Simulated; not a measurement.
# Tl2Ga2Se4, r2SCAN0: a self-consistent calculation at fixed positions

Program: an electronic-structure code (development build), plane waves with its own PAW datasets. The cell is strained, with displaced atoms. It was generated, and needn't be a real material.

## Input

Lengths are in Å, energies in eV and positions fractional. Keys for the starting density, mixing and convergence are left out.

```yaml
crystal:
  lattice:
    - [0.149575, -0.103922, 6.479378]
    - [4.143136, -4.130843, 3.398751]
    - [3.86253, 3.999812, -3.211043]
  atoms:
    - { symbol: Tl, position: [0.244275, 0.002147, 0.000474] }
    - { symbol: Tl, position: [0.753347, 0.011828, 0.010874] }
    - { symbol: Ga, position: [0.747361, 0.507223, 0.494262] }
    - { symbol: Ga, position: [0.249868, 0.496303, 0.500819] }
    - { symbol: Se, position: [0.671361, 0.493364, 0.812344] }
    - { symbol: Se, position: [0.156597, 0.186086, 0.500206] }
    - { symbol: Se, position: [0.35972, 0.486696, 0.19366] }
    - { symbol: Se, position: [0.837638, 0.816649, 0.479946] }
kpoints:
  mp_grid: { grid: [2, 2, 2], shift: [0, 0, 0] }
magnetization:
  spin_polarized: false
scf:
  occupations: { method: fermi_dirac }
hamiltonian:
  pseudopotentials: { kind: paw }
  xc: r2scan0
basis:
  ecutwfc: 500
```

## Result

The hybrid ran on the mesh above. Its free energy and density were then corrected to a 4×3×3 mesh, by adding the change that an r2SCAN run showed between the two meshes.

- Free energy: -52405.2257 eV per cell, -6550.6532 eV per atom (its zero depends on the PAW datasets)
- Valence electrons: 116
- k-points at the start of the run: 8
- Spin: not polarised

Electrons near each atom are the smooth valence density's integral over a sphere (radii in Å: Tl 1.40, Ga 1.40, Se 1.40). The spheres may overlap, only waves up to 11 Å⁻¹ are summed, and the values aren't ionic charges.

| Atom | Electrons |
|---|---|
| Tl 1 | 11.14 |
| Tl 2 | 11.15 |
| Ga 3 | 12.22 |
| Ga 4 | 12.15 |
| Se 5 | 15.11 |
| Se 6 | 15.12 |
| Se 7 | 15.14 |
| Se 8 | 15.11 |

Long-wave Fourier components of the smooth valence density, as its integral over the cell times exp(-iG·r), in electrons:

| h k l | d, Å | Re | Im |
|---|---|---|---|
| 0 1 0 | 5.754 | -18.8 | -2.55 |
| 0 0 1 | 5.575 | -19.6 | -3.03 |
| 1 1 0 | 5.147 | 0.12 | -0.72 |
| 1 1 -1 | 5.115 | -0.75 | -0.50 |
| 1 0 0 | 4.962 | -0.06 | 1.79 |
| 1 0 -1 | 4.922 | -0.96 | -0.52 |
| 0 1 -1 | 4.010 | 17.9 | -0.56 |
| 0 1 1 | 3.998 | 19.7 | -2.13 |
| 1 2 0 | 3.240 | -32.1 | -0.48 |
| 2 1 -1 | 3.236 | 12.3 | -3.34 |
| 1 2 -1 | 3.235 | 35.8 | -0.76 |
| 1 1 1 | 3.137 | 37.1 | -0.29 |
| 1 1 -2 | 3.115 | -32.9 | 1.14 |
| 1 -1 0 | 3.103 | 35.4 | -1.45 |

This state isn't known to be the ground state.
